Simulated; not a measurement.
# Ag2Si2Dy, PBE with spin-orbit coupling: a self-consistent calculation at fixed positions

Program: an electronic-structure code (development build), plane waves with its own PAW datasets. The cell is a known structure type with other elements put in, then strained and with its atoms displaced. It was generated, and needn't be a real material.

## Input

Lengths are in Å, energies in eV and positions fractional. Keys for the starting density, mixing and convergence are left out.

```yaml
crystal:
  lattice:
    - [0.004979, 4.25263, 0.007053]
    - [4.248248, 0.004979, -0.007132]
    - [2.135087, 2.120425, -5.042026]
  atoms:
    - { symbol: Ag, position: [0.749487, 0.317323, 0.49791] }
    - { symbol: Ag, position: [0.268907, 0.722646, 0.499875] }
    - { symbol: Si, position: [0.369352, 0.388316, 0.204311] }
    - { symbol: Si, position: [0.62233, 0.628618, 0.76698] }
    - { symbol: Dy, position: [0.99732, 0.995051, 0.002428], spin: 5, spin_axis: [0.00117, 1.0, 0.00166] }
kpoints:
  mp_grid: { grid: [5, 5, 4], shift: [0.5, 0.5, 0.0] }
magnetization:
  noncollinear: true
  spin_orbit: true
scf:
  occupations: { method: cold, width: 0.0603 }
hamiltonian:
  pseudopotentials: { kind: paw_fr }
  xc: pbe
basis:
  ecutwfc: 420
```

## Result

- Free energy: -27076.2538 eV per cell, -5415.2508 eV per atom (its zero depends on the PAW datasets)
- Energy extrapolated to zero smearing: -27076.2546 eV per cell
- Valence electrons: 66
- k-points at the start of the run: 100
- Spin: spinor wavefunctions
- Total spin moment of the cell: about (3.6, 1.1, -2.4) μB

Electrons near each atom are the smooth valence density's integral over a sphere (radii in Å: Ag 1.40, Si 1.40, Dy 1.40). The spheres may overlap, only waves up to 11 Å⁻¹ are summed, and the values aren't ionic charges. The spin moments are the program's own, under a smooth weight round each atom that overlaps its neighbours', so an atom can show some of a neighbour's spin and they needn't add up to the total.

| Atom | Electrons | Spin moment (x, y, z), μB |
|---|---|---|
| Ag 1 | 18.38 | 0.00, 0.00, 0.00 |
| Ag 2 | 18.35 | 0.00, 0.00, 0.00 |
| Si 3 | 3.58 | -0.01, 0.00, 0.01 |
| Si 4 | 3.72 | -0.01, 0.00, 0.01 |
| Dy 5 | 17.78 | 3.50, 1.02, -2.29 |

Long-wave Fourier components of the smooth valence density, as its integral over the cell times exp(-iG·r), in electrons:

| h k l | d, Å | Re | Im |
|---|---|---|---|
| 0 0 1 | 5.042 | -14.9 | -0.39 |
| 1 0 0 | 3.923 | 10.3 | 0.27 |
| 0 1 1 | 3.920 | 20.1 | -0.89 |
| 1 0 1 | 3.914 | 13.5 | -0.46 |
| 0 1 0 | 3.910 | 3.36 | 1.70 |
| 1 1 1 | 3.009 | -9.51 | 4.90 |
| 1 -1 0 | 3.002 | -8.85 | -1.61 |
| 1 0 -1 | 2.641 | 13.4 | 0.25 |
| 0 1 2 | 2.640 | 5.55 | 0.79 |
| 1 0 2 | 2.633 | 10.1 | 0.00 |
| 0 1 -1 | 2.632 | 18.7 | -0.46 |
| 1 -1 -1 | 2.585 | 32.3 | 1.28 |
| 1 1 2 | 2.584 | 33.1 | -3.41 |
| 1 1 0 | 2.584 | 32.5 | -3.43 |

This state isn't known to be the ground state. An open f shell has many self-consistent states, and a run often ends in a higher one.
